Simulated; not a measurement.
# LiGa2OsCd2Ni6N2, PBE: a self-consistent calculation at fixed positions

Program: an electronic-structure code (development build), plane waves with its own PAW datasets. The cell is a stack of two films. It was generated, and needn't be a real material.

## Input

Lengths are in Å, energies in eV and positions fractional. Keys for the starting density, mixing and convergence are left out.

```yaml
crystal:
  lattice:
    - [4.006403, -0.025768, 0.064704]
    - [-0.036442, 5.680131, -0.019642]
    - [0.119883, -0.025733, 7.430232]
  atoms:
    - { symbol: Li, position: [0.904685, 0.10651, 0.162141] }
    - { symbol: Ga, position: [0.416075, 0.349723, 0.175597] }
    - { symbol: Ga, position: [0.448868, 0.87566, 0.153283] }
    - { symbol: Os, position: [0.951478, 0.584915, 0.167258] }
    - { symbol: Cd, position: [0.854773, 0.706464, 0.592412] }
    - { symbol: Cd, position: [0.858145, 0.209112, 0.89629] }
    - { symbol: Ni, position: [0.882551, 0.209669, 0.584923] }
    - { symbol: Ni, position: [0.876509, 0.724642, 0.908383] }
    - { symbol: Ni, position: [0.350392, 0.476392, 0.403634] }
    - { symbol: Ni, position: [0.38387, 0.98328, 0.726013] }
    - { symbol: Ni, position: [0.347247, 0.958449, 0.413508] }
    - { symbol: Ni, position: [0.330491, 0.472338, 0.74168] }
    - { symbol: "N", position: [0.343984, 0.214209, 0.560296] }
    - { symbol: "N", position: [0.378571, 0.716935, 0.901139] }
kpoints:
  mp_grid: { grid: [5, 3, 3], shift: [0.0, 0.0, 0.5] }
magnetization:
  spin_polarized: false
scf:
  occupations: { method: fermi_dirac }
  lower_state_search: "off"
hamiltonian:
  pseudopotentials: { kind: paw }
  xc: pbe
basis:
  ecutwfc: 420
```

## Result

- Free energy: -71462.8452 eV per cell, -5104.4889 eV per atom (its zero depends on the PAW datasets)
- Energy extrapolated to zero smearing: -71462.6941 eV per cell
- Valence electrons: 203
- k-points at the start of the run: 23
- Spin: not polarised

Electrons near each atom are the smooth valence density's integral over a sphere (radii in Å: Li 1.40, Ga 1.40, Os 1.40, Cd 1.40, Ni 1.38, N 1.02). The spheres may overlap, only waves up to 11 Å⁻¹ are summed, and the values aren't ionic charges.

| Atom | Electrons |
|---|---|
| Li 1 | 3.79 |
| Ga 2 | 13.38 |
| Ga 3 | 12.80 |
| Os 4 | 15.23 |
| Cd 5 | 18.97 |
| Cd 6 | 19.09 |
| Ni 7 | 18.08 |
| Ni 8 | 18.50 |
| Ni 9 | 18.54 |
| Ni 10 | 18.26 |
| Ni 11 | 18.32 |
| Ni 12 | 18.19 |
| N 13 | 5.13 |
| N 14 | 4.90 |

Long-wave Fourier components of the smooth valence density, as its integral over the cell times exp(-iG·r), in electrons:

| h k l | d, Å | Re | Im |
|---|---|---|---|
| 0 0 1 | 7.427 | -12.9 | 23.6 |
| 0 1 0 | 5.680 | -7.19 | 5.07 |
| 0 1 -1 | 4.526 | -8.45 | -0.37 |
| 0 1 1 | 4.497 | -0.69 | 16.9 |
| 1 0 0 | 4.005 | -5.83 | -12.4 |
| 0 0 2 | 3.714 | -5.66 | -5.49 |
| 1 0 1 | 3.573 | -3.19 | 36.6 |
| 1 0 -1 | 3.478 | 26.9 | 4.45 |
| 1 -1 0 | 3.293 | -7.20 | 0.16 |
| 1 1 0 | 3.253 | -14.2 | 4.62 |
| 0 1 -2 | 3.118 | 9.30 | 1.01 |
| 0 1 2 | 3.099 | 4.13 | 2.63 |
| 1 -1 1 | 3.045 | -13.6 | 3.06 |
| 1 1 1 | 3.005 | 1.99 | 8.06 |

This state isn't known to be the ground state.
